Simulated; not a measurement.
# Ag4Ge4Ca2, r2SCAN: a self-consistent calculation at fixed positions

Program: an electronic-structure code (development build), plane waves with its own PAW datasets. The cell is strained, with displaced atoms. It was generated, and needn't be a real material.

## Input

Lengths are in Å, energies in eV and positions fractional. Keys for the starting density, mixing and convergence are left out.

```yaml
crystal:
  lattice:
    - [0.11605, 8.582151, 0.052075]
    - [4.327597, 0.058025, -0.119207]
    - [2.343265, 2.141687, -5.772274]
  atoms:
    - { symbol: Ag, position: [0.376354, 0.241583, 0.509066] }
    - { symbol: Ag, position: [0.877439, 0.249705, 0.505149] }
    - { symbol: Ag, position: [0.123583, 0.738783, 0.507038] }
    - { symbol: Ag, position: [0.622705, 0.750559, 0.508607] }
    - { symbol: Ge, position: [0.194499, 0.392949, 0.225935] }
    - { symbol: Ge, position: [0.693191, 0.386712, 0.223565] }
    - { symbol: Ge, position: [0.29653, 0.616282, 0.77853] }
    - { symbol: Ge, position: [0.805499, 0.615076, 0.768315] }
    - { symbol: Ca, position: [0.99698, 0.001478, 0.986968] }
    - { symbol: Ca, position: [0.502699, 0.986285, 0.994996] }
kpoints:
  mp_grid: { grid: [3, 5, 3], shift: [0.5, 0.0, 0.0] }
magnetization:
  spin_polarized: false
scf:
  occupations: { method: fermi_dirac }
  lower_state_search: "off"
hamiltonian:
  pseudopotentials: { kind: paw }
  xc: r2scan
basis:
  ecutwfc: 500
```

## Result

- Free energy: -51273.5680 eV per cell, -5127.3568 eV per atom (its zero depends on the PAW datasets)
- Energy extrapolated to zero smearing: -51273.5089 eV per cell
- Valence electrons: 152
- k-points at the start of the run: 23
- Spin: not polarised

Electrons near each atom are the smooth valence density's integral over a sphere (radii in Å: Ag 1.40, Ge 1.40, Ca 1.40). The spheres may overlap, only waves up to 11 Å⁻¹ are summed, and the values aren't ionic charges.

| Atom | Electrons |
|---|---|
| Ag 1 | 18.15 |
| Ag 2 | 18.16 |
| Ag 3 | 18.17 |
| Ag 4 | 18.14 |
| Ge 5 | 12.97 |
| Ge 6 | 12.97 |
| Ge 7 | 13.03 |
| Ge 8 | 13.04 |
| Ca 9 | 8.35 |
| Ca 10 | 8.33 |

Long-wave Fourier components of the smooth valence density, as its integral over the cell times exp(-iG·r), in electrons:

| h k l | d, Å | Re | Im |
|---|---|---|---|
| 1 0 0 | 8.067 | 0.62 | -0.10 |
| 0 0 1 | 5.719 | -43.4 | 4.11 |
| 1 0 1 | 5.663 | -0.07 | 0.59 |
| 0 1 1 | 4.117 | -20.4 | 1.76 |
| 1 0 -1 | 4.059 | -0.45 | -0.87 |
| 2 0 0 | 4.034 | -19.8 | -1.12 |
| 2 0 1 | 3.999 | -20.5 | -0.38 |
| 0 1 0 | 3.973 | -20.4 | 1.10 |
| 1 1 1 | 3.875 | 1.98 | -0.73 |
| 1 -1 0 | 3.733 | -2.18 | 1.10 |
| 1 -1 -1 | 3.489 | 0.21 | 0.56 |
| 1 1 0 | 3.415 | -1.24 | 0.55 |
| 2 1 1 | 3.087 | -1.06 | 2.79 |
| 1 0 2 | 3.041 | 0.58 | 1.13 |

This state isn't known to be the ground state.
